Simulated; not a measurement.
# Ce4Pd4Pb2, a composed functional: a self-consistent calculation at fixed positions

Program: an electronic-structure code (development build), plane waves with its own PAW datasets. The cell is strained, with displaced atoms. It was generated, and needn't be a real material.

## Input

Lengths are in Å, energies in eV and positions fractional. Keys for the starting density, mixing and convergence are left out.

```yaml
crystal:
  lattice:
    - [7.999329, 0.050126, -0.213498]
    - [0.050126, 7.766007, -0.056496]
    - [-0.10435, -0.027613, 3.757584]
  atoms:
    - { symbol: Ce, position: [0.201731, 0.679647, 0.511038] }
    - { symbol: Ce, position: [0.312183, 0.213041, 0.512758] }
    - { symbol: Ce, position: [0.817037, 0.34037, 0.505449] }
    - { symbol: Ce, position: [0.677523, 0.805983, 0.536712] }
    - { symbol: Pd, position: [0.356343, 0.902192, 0.925841] }
    - { symbol: Pd, position: [0.103007, 0.351396, 0.993645] }
    - { symbol: Pd, position: [0.643403, 0.103171, 0.000427] }
    - { symbol: Pd, position: [0.882715, 0.632539, 0.001252] }
    - { symbol: Pb, position: [0.98348, 0.998231, 0.031995] }
    - { symbol: Pb, position: [0.507956, 0.484397, 0.012718] }
kpoints:
  mp_grid: { grid: [3, 3, 5], shift: [0.5, 0.0, 0.5] }
magnetization:
  spin_polarized: false
scf:
  occupations: { method: cold, width: 0.0721 }
  lower_state_search: standard
hamiltonian:
  pseudopotentials: { kind: paw }
  xc: { exchange: r2scan, correlation: pbe }
basis:
  ecutwfc: 500
```

## Result

- Free energy: -78141.0647 eV per cell, -7814.1065 eV per atom (its zero depends on the PAW datasets)
- Energy extrapolated to zero smearing: -78141.0633 eV per cell
- Valence electrons: 148
- k-points at the start of the run: 23
- Spin: not polarised

Electrons near each atom are the smooth valence density's integral over a sphere (radii in Å: Ce 1.40, Pd 1.40, Pb 1.40). The spheres may overlap, only waves up to 11 Å⁻¹ are summed, and the values aren't ionic charges.

| Atom | Electrons |
|---|---|
| Ce 1 | 9.36 |
| Ce 2 | 9.41 |
| Ce 3 | 9.37 |
| Ce 4 | 9.38 |
| Pd 5 | 17.42 |
| Pd 6 | 17.51 |
| Pd 7 | 17.39 |
| Pd 8 | 17.46 |
| Pb 9 | 12.13 |
| Pb 10 | 12.21 |

Long-wave Fourier components of the smooth valence density, as its integral over the cell times exp(-iG·r), in electrons:

| h k l | d, Å | Re | Im |
|---|---|---|---|
| 1 0 0 | 7.990 | 3.78 | 2.40 |
| 0 1 0 | 7.765 | 1.89 | -2.36 |
| 1 1 0 | 5.603 | -15.4 | -1.98 |
| 1 -1 0 | 5.535 | -11.7 | -0.02 |
| 2 0 0 | 3.995 | -1.11 | 2.08 |
| 0 2 0 | 3.882 | 4.17 | 3.41 |
| 0 0 1 | 3.753 | 46.3 | 6.56 |
| 2 1 0 | 3.570 | -26.2 | -2.97 |
| 2 -1 0 | 3.535 | 14.1 | 3.08 |
| 1 2 0 | 3.509 | 14.1 | 3.38 |
| 1 -2 0 | 3.475 | -28.0 | 5.03 |
| 1 0 -1 | 3.470 | 0.36 | 8.61 |
| 0 1 -1 | 3.398 | 9.22 | -6.38 |
| 0 1 1 | 3.361 | 1.49 | 1.01 |

This state isn't known to be the ground state.
